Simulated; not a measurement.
# SmO6Ba2Re, a composed functional: a self-consistent calculation at fixed positions

Program: an electronic-structure code (development build), plane waves with its own PAW datasets. The cell matches entry 1534221 of the Crystallography Open Database, at 1.035 times its volume per atom.

## Input

Lengths are in Å, energies in eV and positions fractional. Keys for the starting density, mixing and convergence are left out.

```yaml
crystal:
  lattice:
    - [0.0, 4.27780577, 4.27780577]
    - [4.27780577, 0.0, 4.27780577]
    - [4.27780577, 4.27780577, 0.0]
  atoms:
    - { symbol: Sm, position: [0.5, 0.5, 0.5], spin: 5.0 }
    - { symbol: O, position: [0.75, 0.25, 0.25] }
    - { symbol: O, position: [0.25, 0.75, 0.25] }
    - { symbol: O, position: [0.25, 0.75, 0.75] }
    - { symbol: O, position: [0.75, 0.25, 0.75] }
    - { symbol: O, position: [0.25, 0.25, 0.75] }
    - { symbol: O, position: [0.75, 0.75, 0.25] }
    - { symbol: Ba, position: [0.25, 0.25, 0.25] }
    - { symbol: Ba, position: [0.75, 0.75, 0.75] }
    - { symbol: Re, position: [0.0, 0.0, 0.0], spin: 2.0 }
kpoints:
  mp_grid: { grid: [4, 4, 4], shift: [0.0, 0.0, 0.0] }
magnetization:
  spin_polarized: true
scf:
  occupations: { method: fermi_dirac }
hamiltonian:
  pseudopotentials: { kind: paw }
  xc: { exchange: { pbe: 0.58, b88: 0.42 }, correlation: lyp }
basis:
  ecutwfc: 420
```

## Result

- Free energy: -34450.0734 eV per cell, -3445.0073 eV per atom (its zero depends on the PAW datasets)
- Energy extrapolated to zero smearing: -34449.9665 eV per cell
- Valence electrons: 87
- k-points at the start of the run: 36 (the crystal's symmetry wasn't imposed)
- Spin: collinear
- Total spin moment of the cell: about 7.0 μB

Electrons near each atom are the smooth valence density's integral over a sphere (radii in Å: Sm 1.40, O 0.95, Ba 1.40, Re 1.40). The spheres may overlap, only waves up to 11 Å⁻¹ are summed, and the values aren't ionic charges. The spin moments are the program's own, from other spheres that don't overlap.

| Atom | Electrons | Spin moment, μB |
|---|---|---|
| Sm 1 | 14.28 | 4.61 |
| O 2 | 5.67 | 0.03 |
| O 3 | 5.67 | 0.03 |
| O 4 | 5.67 | 0.03 |
| O 5 | 5.67 | 0.03 |
| O 6 | 5.67 | 0.03 |
| O 7 | 5.67 | 0.03 |
| Ba 8 | 7.33 | 0.01 |
| Ba 9 | 7.33 | 0.01 |
| Re 10 | 13.38 | 1.18 |

Long-wave Fourier components of the smooth valence density, as its integral over the cell times exp(-iG·r), in electrons:

| h k l | d, Å | Re | Im |
|---|---|---|---|
| 0 0 1 | 4.940 | -0.77 | 0.00 |
| 0 1 0 | 4.940 | -0.77 | 0.00 |
| 1 0 0 | 4.940 | -0.78 | 0.00 |
| 1 1 1 | 4.940 | -0.77 | 0.00 |
| 0 1 1 | 4.278 | 21.5 | 0.00 |
| 1 0 1 | 4.278 | 21.5 | 0.00 |
| 1 1 0 | 4.278 | 21.5 | 0.00 |
| 0 1 -1 | 3.025 | 14.7 | 0.00 |
| 1 0 -1 | 3.025 | 14.7 | 0.00 |
| 1 1 2 | 3.025 | 14.7 | 0.00 |
| 1 2 1 | 3.025 | 14.7 | 0.00 |
| 1 -1 0 | 3.025 | 14.7 | 0.00 |
| 2 1 1 | 3.025 | 14.7 | 0.00 |
| 0 1 2 | 2.580 | -0.60 | 0.00 |

This state isn't known to be the ground state. An open f shell has many self-consistent states, and a run often ends in a higher one.
